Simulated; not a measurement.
# BeRh, PBE: a self-consistent calculation at fixed positions

Program: an electronic-structure code (development build), plane waves with its own PAW datasets. The cell is a crystal's, with a point defect. It was generated, and needn't be a real material.

## Input

Lengths are in Å, energies in eV and positions fractional. Keys for the starting density, mixing and convergence are left out.

```yaml
crystal:
  lattice:
    - [2.870363, 0.023643, 0.040338]
    - [0.023643, 2.857069, -0.02466]
    - [0.040338, -0.02466, 2.981231]
  atoms:
    - { symbol: Be, position: [0.477692, 0.532888, 0.496732] }
    - { symbol: Rh, position: [0.018091, 0.918661, 0.99024] }
kpoints:
  mp_grid: { grid: [6, 6, 6], shift: [0.5, 0.0, 0.0] }
magnetization:
  spin_polarized: false
scf:
  occupations: { method: fermi_dirac }
  lower_state_search: "off"
hamiltonian:
  pseudopotentials: { kind: paw }
  xc: pbe
basis:
  ecutwfc: 420
```

## Result

- Free energy: -6496.4741 eV per cell, -3248.2371 eV per atom (its zero depends on the PAW datasets)
- Energy extrapolated to zero smearing: -6496.4543 eV per cell
- Valence electrons: 19
- k-points at the start of the run: 108
- Spin: not polarised

Electrons near each atom are the smooth valence density's integral over a sphere (radii in Å: Be 1.31, Rh 1.40). The spheres may overlap, only waves up to 11 Å⁻¹ are summed, and the values aren't ionic charges.

| Atom | Electrons |
|---|---|
| Be 1 | 2.15 |
| Rh 2 | 16.32 |

Long-wave Fourier components of the smooth valence density, as its integral over the cell times exp(-iG·r), in electrons:

| h k l | d, Å | Re | Im |
|---|---|---|---|
| 0 0 1 | 2.980 | 10.1 | 0.65 |
| 1 0 0 | 2.869 | 9.75 | -1.27 |
| 0 1 0 | 2.857 | 8.43 | 5.19 |
| 1 0 1 | 2.096 | 7.19 | -0.35 |
| 0 1 -1 | 2.080 | 6.39 | 3.02 |
| 0 1 1 | 2.045 | 5.80 | 3.67 |
| 1 1 0 | 2.042 | 6.39 | 2.64 |
| 1 0 -1 | 2.039 | 6.77 | -1.17 |
| 1 -1 0 | 2.007 | 5.43 | -3.86 |
| 1 1 1 | 1.690 | 4.51 | 2.21 |
| 1 -1 1 | 1.690 | 4.26 | -2.65 |
| 1 1 -1 | 1.678 | 4.69 | 1.61 |
| 1 -1 -1 | 1.641 | 3.70 | -2.94 |
| 0 0 2 | 1.490 | 3.60 | 0.44 |

This state isn't known to be the ground state.
